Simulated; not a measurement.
# Co8B2Pr2, r2SCAN: a self-consistent calculation at fixed positions

Program: an electronic-structure code (development build), plane waves with its own PAW datasets. The cell matches entry 1511071 of the Crystallography Open Database, at 1.041 times its volume per atom.

## Input

Lengths are in Å, energies in eV and positions fractional. Keys for the starting density, mixing and convergence are left out.

```yaml
crystal:
  lattice:
    - [5.18706, 0.0, 0.0]
    - [-2.59353, 4.492128, 0.0]
    - [0.0, 0.0, 6.980943]
  atoms:
    - { symbol: Co, position: [0.3333, 0.6667, 0.0] }
    - { symbol: Co, position: [0.6666, 0.3333, 0.0] }
    - { symbol: B, position: [0.3333, 0.6667, 0.5] }
    - { symbol: B, position: [0.6666, 0.3333, 0.5] }
    - { symbol: Co, position: [0.5, 0.0, 0.286] }
    - { symbol: Co, position: [0.5, 0.5, 0.286] }
    - { symbol: Co, position: [0.0, 0.5, 0.286] }
    - { symbol: Co, position: [0.0, 0.5, 0.714] }
    - { symbol: Co, position: [0.5, 0.5, 0.714] }
    - { symbol: Co, position: [0.5, 0.0, 0.714] }
    - { symbol: Pr, position: [0.0, 0.0, 0.0] }
    - { symbol: Pr, position: [0.0, 0.0, 0.5] }
kpoints:
  mp_grid: { grid: [4, 4, 3], shift: [0.0, 0.0, 0.5] }
magnetization:
  spin_polarized: false
scf:
  occupations: { method: gaussian, width: 0.1697 }
  lower_state_search: standard
hamiltonian:
  pseudopotentials: { kind: paw }
  xc: r2scan
basis:
  ecutwfc: 500
```

## Result

- Free energy: -55260.3212 eV per cell, -4605.0268 eV per atom (its zero depends on the PAW datasets)
- Energy extrapolated to zero smearing: -55260.1442 eV per cell
- Valence electrons: 168
- k-points at the start of the run: 14
- Spin: not polarised

Electrons near each atom are the smooth valence density's integral over a sphere (radii in Å: Co 1.39, B 1.15, Pr 1.40). The spheres may overlap, only waves up to 11 Å⁻¹ are summed, and the values aren't ionic charges.

| Atom | Electrons |
|---|---|
| Co 1 | 16.65 |
| Co 2 | 16.65 |
| B 3 | 2.94 |
| B 4 | 2.94 |
| Co 5 | 16.94 |
| Co 6 | 16.94 |
| Co 7 | 16.94 |
| Co 8 | 16.94 |
| Co 9 | 16.94 |
| Co 10 | 16.94 |
| Pr 11 | 10.40 |
| Pr 12 | 10.44 |

Long-wave Fourier components of the smooth valence density, as its integral over the cell times exp(-iG·r), in electrons:

| h k l | d, Å | Re | Im |
|---|---|---|---|
| 0 0 1 | 6.981 | 5.27 | 0.00 |
| 0 1 0 | 4.492 | -29.2 | 0.00 |
| 1 0 0 | 4.492 | -29.2 | -0.01 |
| 1 -1 0 | 4.492 | -29.2 | -0.01 |
| 0 1 1 | 3.778 | -5.86 | 0.00 |
| 0 1 -1 | 3.778 | -5.86 | 0.00 |
| 1 0 1 | 3.778 | -5.87 | 0.00 |
| 1 0 -1 | 3.778 | -5.87 | 0.00 |
| 1 -1 1 | 3.778 | -5.87 | 0.00 |
| 1 -1 -1 | 3.778 | -5.87 | 0.00 |
| 0 0 2 | 3.490 | -29.0 | 0.00 |
| 0 1 2 | 2.756 | 18.2 | 0.00 |
| 0 1 -2 | 2.756 | 18.2 | 0.00 |
| 1 0 2 | 2.756 | 18.2 | 0.00 |

This state isn't known to be the ground state.
